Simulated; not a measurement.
# OPa, a composed functional: a self-consistent calculation at fixed positions

Program: an electronic-structure code (development build), plane waves with its own PAW datasets. The cell is disordered. It was generated, and needn't be a real material.

## Input

Lengths are in Å, energies in eV and positions fractional. Keys for the starting density, mixing and convergence are left out.

```yaml
crystal:
  lattice:
    - [2.964915, -0.951312, 0.329937]
    - [0.260616, 3.289199, -0.623113]
    - [-0.24029, 0.117611, 3.201796]
  atoms:
    - { symbol: O, position: [0.568695, 0.725532, 0.987627] }
    - { symbol: Pa, position: [0.870284, 0.35784, 0.421975] }
kpoints:
  mp_grid: { grid: [6, 6, 6], shift: [0.0, 0.0, 0.5] }
magnetization:
  spin_polarized: false
scf:
  occupations: { method: methfessel_paxton, width: 0.0766 }
  lower_state_search: "off"
hamiltonian:
  pseudopotentials: { kind: paw }
  xc: { exchange: { rpbe: 0.56, b88: 0.44 }, correlation: lda }
basis:
  ecutwfc: 420
```

## Result

- Free energy: -14365.7998 eV per cell, -7182.8999 eV per atom (its zero depends on the PAW datasets)
- Energy extrapolated to zero smearing: -14365.7999 eV per cell
- Valence electrons: 19
- k-points at the start of the run: 108
- Spin: not polarised

Electrons near each atom are the smooth valence density's integral over a sphere (radii in Å: O 0.95, Pa 1.40). The spheres may overlap, only waves up to 11 Å⁻¹ are summed, and the values aren't ionic charges.

| Atom | Electrons |
|---|---|
| O 1 | 5.75 |
| Pa 2 | 10.05 |

Long-wave Fourier components of the smooth valence density, as the integral over the cell of the density times exp(-iG·r), in electrons:

| h k l | d, Å | Re | Im |
|---|---|---|---|
| 0 1 0 | 3.218 | -4.07 | 0.32 |
| 0 0 1 | 3.174 | -0.11 | -2.12 |
| 1 0 0 | 3.037 | -0.72 | 5.40 |
| 1 -1 0 | 2.538 | -1.14 | 3.55 |
| 0 1 -1 | 2.457 | 2.59 | 5.11 |
| 1 0 -1 | 2.211 | -5.24 | 0.97 |
| 1 0 1 | 2.178 | -3.78 | -0.89 |
| 0 1 1 | 2.103 | -0.41 | 5.24 |
| 1 -1 1 | 2.096 | 3.34 | 3.64 |
| 1 1 0 | 1.981 | -0.63 | -4.59 |
| 1 -1 -1 | 1.885 | 2.75 | 1.58 |
| 1 1 -1 | 1.766 | -0.65 | -1.53 |
| 0 2 0 | 1.609 | -2.14 | -0.05 |
| 1 1 1 | 1.607 | -0.70 | -1.69 |

This state isn't known to be the ground state.
